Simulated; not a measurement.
# Nd2Co2Si4, PBE: a self-consistent calculation at fixed positions

Program: an electronic-structure code (development build), plane waves with its own PAW datasets. The cell is a known structure type with other elements put in, at an estimated volume. It was generated, and needn't be a real material.

## Input

Lengths are in Å, energies in eV and positions fractional. Keys for the starting density, mixing and convergence are left out.

```yaml
crystal:
  lattice:
    - [4.01706345, 0.0, 0.0]
    - [2.00853172, -8.33402542, 0.0]
    - [0.0, 0.0, -3.94208881]
  atoms:
    - { symbol: Nd, position: [0.1035, 0.793, 0.75] }
    - { symbol: Nd, position: [0.8965, 0.207, 0.25] }
    - { symbol: Co, position: [0.7503, 0.4994, 0.75] }
    - { symbol: Co, position: [0.2497, 0.5006, 0.25] }
    - { symbol: Si, position: [0.461, 0.078, 0.75] }
    - { symbol: Si, position: [0.539, 0.922, 0.25] }
    - { symbol: Si, position: [0.319, 0.362, 0.75] }
    - { symbol: Si, position: [0.681, 0.638, 0.25] }
kpoints:
  mp_grid: { grid: [5, 2, 5], shift: [0.5, 0.0, 0.5] }
magnetization:
  spin_polarized: true
scf:
  occupations: { method: fermi_dirac, width: 0.0131 }
hamiltonian:
  pseudopotentials: { kind: paw }
  xc: pbe
basis:
  ecutwfc: 420
```

## Result

- Free energy: -27463.0703 eV per cell, -3432.8838 eV per atom (its zero depends on the PAW datasets)
- Energy extrapolated to zero smearing: -27463.0694 eV per cell
- Valence electrons: 78
- k-points at the start of the run: 26 (the crystal's symmetry wasn't imposed)
- Spin: collinear
- Total spin moment of the cell: about 6.2 μB

Electrons near each atom are the smooth valence density's integral over a sphere (radii in Å: Nd 1.40, Co 1.39, Si 1.40). The spheres may overlap, only waves up to 11 Å⁻¹ are summed, and the values aren't ionic charges. The spin moments are the program's own, from other spheres that don't overlap.

| Atom | Electrons | Spin moment, μB |
|---|---|---|
| Nd 1 | 11.66 | 3.08 |
| Nd 2 | 11.66 | 3.08 |
| Co 3 | 17.03 | -0.16 |
| Co 4 | 17.03 | -0.16 |
| Si 5 | 3.65 | -0.01 |
| Si 6 | 3.65 | -0.01 |
| Si 7 | 3.84 | 0.00 |
| Si 8 | 3.84 | 0.00 |

Long-wave Fourier components of the smooth valence density, as its integral over the cell times exp(-iG·r), in electrons:

| h k l | d, Å | Re | Im |
|---|---|---|---|
| 0 1 0 | 8.334 | -24.3 | 0.00 |
| 0 2 0 | 4.167 | 14.8 | 0.00 |
| 1 0 0 | 3.905 | 8.61 | 0.00 |
| 1 1 0 | 3.905 | 8.60 | 0.00 |
| 0 1 1 | 3.563 | -11.2 | 0.00 |
| 0 1 -1 | 3.563 | 11.2 | 0.00 |
| 1 -1 0 | 3.255 | -4.86 | 0.00 |
| 1 2 0 | 3.255 | -4.86 | 0.00 |
| 0 2 1 | 2.864 | -6.76 | 0.00 |
| 0 2 -1 | 2.864 | 6.76 | 0.00 |
| 0 3 0 | 2.778 | -31.0 | 0.00 |
| 1 0 1 | 2.774 | -15.2 | 0.00 |
| 1 0 -1 | 2.774 | 15.2 | 0.00 |
| 1 1 1 | 2.774 | 15.2 | 0.00 |

This state isn't known to be the ground state. An open f shell has many self-consistent states, and a run often ends in a higher one.
